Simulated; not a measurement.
# Ag4Te8Co4, PBE: a self-consistent calculation at fixed positions

Program: an electronic-structure code (development build), plane waves with its own PAW datasets. The cell is a known structure type with other elements put in, then strained and with its atoms displaced. It was generated, and needn't be a real material.

## Input

Lengths are in Å, energies in eV and positions fractional. Keys for the starting density, mixing and convergence are left out.

```yaml
crystal:
  lattice:
    - [8.044079, -0.159548, 0.194524]
    - [-0.122609, 6.264936, -0.165707]
    - [-3.30033, -0.115286, 7.075182]
  atoms:
    - { symbol: Ag, position: [0.501546, 0.47829, 0.242222] }
    - { symbol: Ag, position: [0.533347, 0.956427, 0.304007] }
    - { symbol: Ag, position: [0.534187, 0.563974, 0.803481] }
    - { symbol: Ag, position: [0.497297, 0.005641, 0.689808] }
    - { symbol: Te, position: [0.131406, 0.789434, 0.063373] }
    - { symbol: Te, position: [0.812178, 0.280334, 0.388297] }
    - { symbol: Te, position: [0.838601, 0.261115, 0.903874] }
    - { symbol: Te, position: [0.167508, 0.741224, 0.524724] }
    - { symbol: Te, position: [0.716175, 0.693879, 0.661945] }
    - { symbol: Te, position: [0.268187, 0.22119, 0.835487] }
    - { symbol: Te, position: [0.266371, 0.267792, 0.366183] }
    - { symbol: Te, position: [0.71819, 0.803739, 0.161448] }
    - { symbol: Co, position: [0.407609, 0.594801, 0.454407] }
    - { symbol: Co, position: [0.59591, 0.112581, 0.02203] }
    - { symbol: Co, position: [0.62401, 0.354843, 0.554759] }
    - { symbol: Co, position: [0.399093, 0.895721, 0.946583] }
kpoints:
  mp_grid: { grid: [3, 3, 3], shift: [0.0, 0.0, 0.5] }
magnetization:
  spin_polarized: false
scf:
  occupations: { method: fermi_dirac }
  lower_state_search: "off"
hamiltonian:
  pseudopotentials: { kind: paw }
  xc: pbe
basis:
  ecutwfc: 420
```

## Result

- Free energy: -106698.3303 eV per cell, -6668.6456 eV per atom (its zero depends on the PAW datasets)
- Energy extrapolated to zero smearing: -106698.0701 eV per cell
- Valence electrons: 272
- k-points at the start of the run: 14
- Spin: not polarised

Electrons near each atom are the smooth valence density's integral over a sphere (radii in Å: Ag 1.40, Te 1.40, Co 1.39). The spheres may overlap, only waves up to 11 Å⁻¹ are summed, and the values aren't ionic charges.

| Atom | Electrons |
|---|---|
| Ag 1 | 18.40 |
| Ag 2 | 18.32 |
| Ag 3 | 18.39 |
| Ag 4 | 18.28 |
| Te 5 | 13.93 |
| Te 6 | 14.12 |
| Te 7 | 14.04 |
| Te 8 | 14.04 |
| Te 9 | 14.52 |
| Te 10 | 14.14 |
| Te 11 | 14.18 |
| Te 12 | 14.36 |
| Co 13 | 17.64 |
| Co 14 | 17.54 |
| Co 15 | 17.35 |
| Co 16 | 17.43 |

Long-wave Fourier components of the smooth valence density, as its integral over the cell times exp(-iG·r), in electrons:

| h k l | d, Å | Re | Im |
|---|---|---|---|
| 1 0 0 | 7.363 | -99.6 | 11.3 |
| 0 0 1 | 7.146 | -7.38 | -0.03 |
| 1 0 -1 | 6.630 | 8.56 | 6.24 |
| 0 1 0 | 6.255 | 2.45 | 2.63 |
| 1 -1 0 | 4.907 | -18.2 | -1.74 |
| 0 1 -1 | 4.830 | 35.8 | 2.29 |
| 1 1 0 | 4.639 | 13.1 | -10.6 |
| 0 1 1 | 4.593 | 39.1 | 3.30 |
| 1 -1 -1 | 4.560 | -30.4 | 1.97 |
| 1 1 -1 | 4.540 | -44.7 | 3.71 |
| 1 0 1 | 4.331 | 6.59 | -0.98 |
| 2 0 -1 | 3.990 | 9.46 | 2.94 |
| 1 0 -2 | 3.886 | -0.12 | -9.91 |
| 2 0 0 | 3.682 | 8.91 | -19.3 |

This state isn't known to be the ground state.
